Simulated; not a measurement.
# Al2, r2SCAN: a self-consistent calculation at fixed positions

Program: an electronic-structure code (development build), plane waves with its own PAW datasets. The cell is a known structure type with other elements put in, at an estimated volume. It was generated, and needn't be a real material.

## Input

Lengths are in Å, energies in eV and positions fractional. Keys for the starting density, mixing and convergence are left out.

```yaml
crystal:
  lattice:
    - [2.661836, 0.0, 0.0]
    - [-1.330918, 2.30522, 0.0]
    - [0.0, 0.0, 4.950816]
  atoms:
    - { symbol: Al, position: [0.33333, 0.66667, 0.25] }
    - { symbol: Al, position: [0.66666, 0.33333, 0.75] }
kpoints:
  mp_grid: { grid: [8, 8, 4], shift: [0.0, 0.0, 0.0] }
magnetization:
  spin_polarized: false
scf:
  occupations: { method: tetrahedron }
  lower_state_search: "off"
hamiltonian:
  pseudopotentials: { kind: paw }
  xc: r2scan
basis:
  ecutwfc: 500
```

## Result

- Free energy: -1080.6049 eV per cell, -540.3024 eV per atom (its zero depends on the PAW datasets)
- Valence electrons: 6
- k-points at the start of the run: 30
- Spin: not polarised

Electrons near each atom are the smooth valence density's integral over a sphere (radii in Å: Al 1.40). The spheres may overlap, only waves up to 11 Å⁻¹ are summed, and the values aren't ionic charges.

| Atom | Electrons |
|---|---|
| Al 1 | 2.30 |
| Al 2 | 2.30 |

Long-wave Fourier components of the smooth valence density, as its integral over the cell times exp(-iG·r), in electrons:

| h k l | d, Å | Re | Im |
|---|---|---|---|
| 0 0 2 | 2.475 | -0.24 | 0.00 |
| 0 1 0 | 2.305 | 0.05 | 0.00 |
| 1 0 0 | 2.305 | 0.05 | 0.00 |
| 1 -1 0 | 2.305 | 0.05 | 0.00 |
| 0 1 1 | 2.090 | -0.25 | 0.00 |
| 0 1 -1 | 2.090 | 0.25 | 0.00 |
| 1 0 1 | 2.090 | 0.25 | 0.00 |
| 1 0 -1 | 2.090 | -0.25 | 0.00 |
| 1 -1 1 | 2.090 | -0.25 | 0.00 |
| 1 -1 -1 | 2.090 | 0.25 | 0.00 |
| 0 1 2 | 1.687 | -0.14 | 0.00 |
| 0 1 -2 | 1.687 | -0.14 | 0.00 |
| 1 0 2 | 1.687 | -0.14 | 0.00 |
| 1 0 -2 | 1.687 | -0.14 | 0.00 |

This state isn't known to be the ground state.
